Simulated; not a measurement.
# O3Te2Ni2La2, a composed functional: a self-consistent calculation at fixed positions

Program: an electronic-structure code (development build), plane waves with its own PAW datasets. The cell is a known structure type with other elements put in, at an estimated volume. It was generated, and needn't be a real material.

## Input

Lengths are in Å, energies in eV and positions fractional. Keys for the starting density, mixing and convergence are left out.

```yaml
crystal:
  lattice:
    - [0.0, 4.15280153, 0.0]
    - [4.15286196, 0.0, 0.0]
    - [2.07643148, 2.07640077, -9.39769201]
  atoms:
    - { symbol: O, position: [0.25, 0.75, 0.5] }
    - { symbol: O, position: [0.75, 0.25, 0.5] }
    - { symbol: O, position: [0.5, 0.5, 0.0] }
    - { symbol: Te, position: [0.09533, 0.09533, 0.80934] }
    - { symbol: Te, position: [0.90467, 0.90467, 0.19066] }
    - { symbol: Ni, position: [0.0, 0.5, 0.0] }
    - { symbol: Ni, position: [0.5, 0.0, 0.0] }
    - { symbol: La, position: [0.6837, 0.6837, 0.6326] }
    - { symbol: La, position: [0.3163, 0.3163, 0.3674] }
kpoints:
  mp_grid: { grid: [5, 5, 2], shift: [0.0, 0.0, 0.0] }
magnetization:
  spin_polarized: false
scf:
  occupations: { method: methfessel_paxton, width: 0.2604 }
  lower_state_search: "off"
hamiltonian:
  pseudopotentials: { kind: paw }
  xc: { exchange: { slater: 0.6, rpw86: 0.4 }, correlation: pbesol }
basis:
  ecutwfc: 420
```

## Result

- Free energy: -39327.6425 eV per cell, -4369.7381 eV per atom (its zero depends on the PAW datasets)
- Energy extrapolated to zero smearing: -39327.6384 eV per cell
- Valence electrons: 108
- k-points at the start of the run: 26
- Spin: not polarised

Electrons near each atom are the smooth valence density's integral over a sphere (radii in Å: O 0.95, Te 1.40, Ni 1.38, La 1.40). The spheres may overlap, only waves up to 11 Å⁻¹ are summed, and the values aren't ionic charges.

| Atom | Electrons |
|---|---|
| O 1 | 5.63 |
| O 2 | 5.63 |
| O 3 | 5.54 |
| Te 4 | 14.23 |
| Te 5 | 14.23 |
| Ni 6 | 17.53 |
| Ni 7 | 17.53 |
| La 8 | 8.20 |
| La 9 | 8.20 |

Long-wave Fourier components of the smooth valence density, as its integral over the cell times exp(-iG·r), in electrons:

| h k l | d, Å | Re | Im |
|---|---|---|---|
| 0 0 1 | 9.398 | 26.8 | 0.00 |
| 0 0 2 | 4.699 | 28.1 | 0.00 |
| 0 1 0 | 4.055 | 9.24 | 0.00 |
| 0 1 1 | 4.055 | 9.24 | 0.00 |
| 1 0 0 | 4.055 | 9.24 | 0.00 |
| 1 0 1 | 4.055 | 9.24 | 0.00 |
| 0 1 2 | 3.462 | -0.09 | 0.00 |
| 0 1 -1 | 3.462 | -0.09 | 0.00 |
| 1 0 2 | 3.461 | -0.09 | 0.00 |
| 1 0 -1 | 3.461 | -0.09 | 0.00 |
| 0 0 3 | 3.133 | 12.2 | 0.00 |
| 1 -1 0 | 2.937 | -5.32 | 0.00 |
| 1 1 1 | 2.937 | -5.32 | 0.00 |
| 1 1 0 | 2.803 | -11.8 | 0.00 |

This state isn't known to be the ground state.
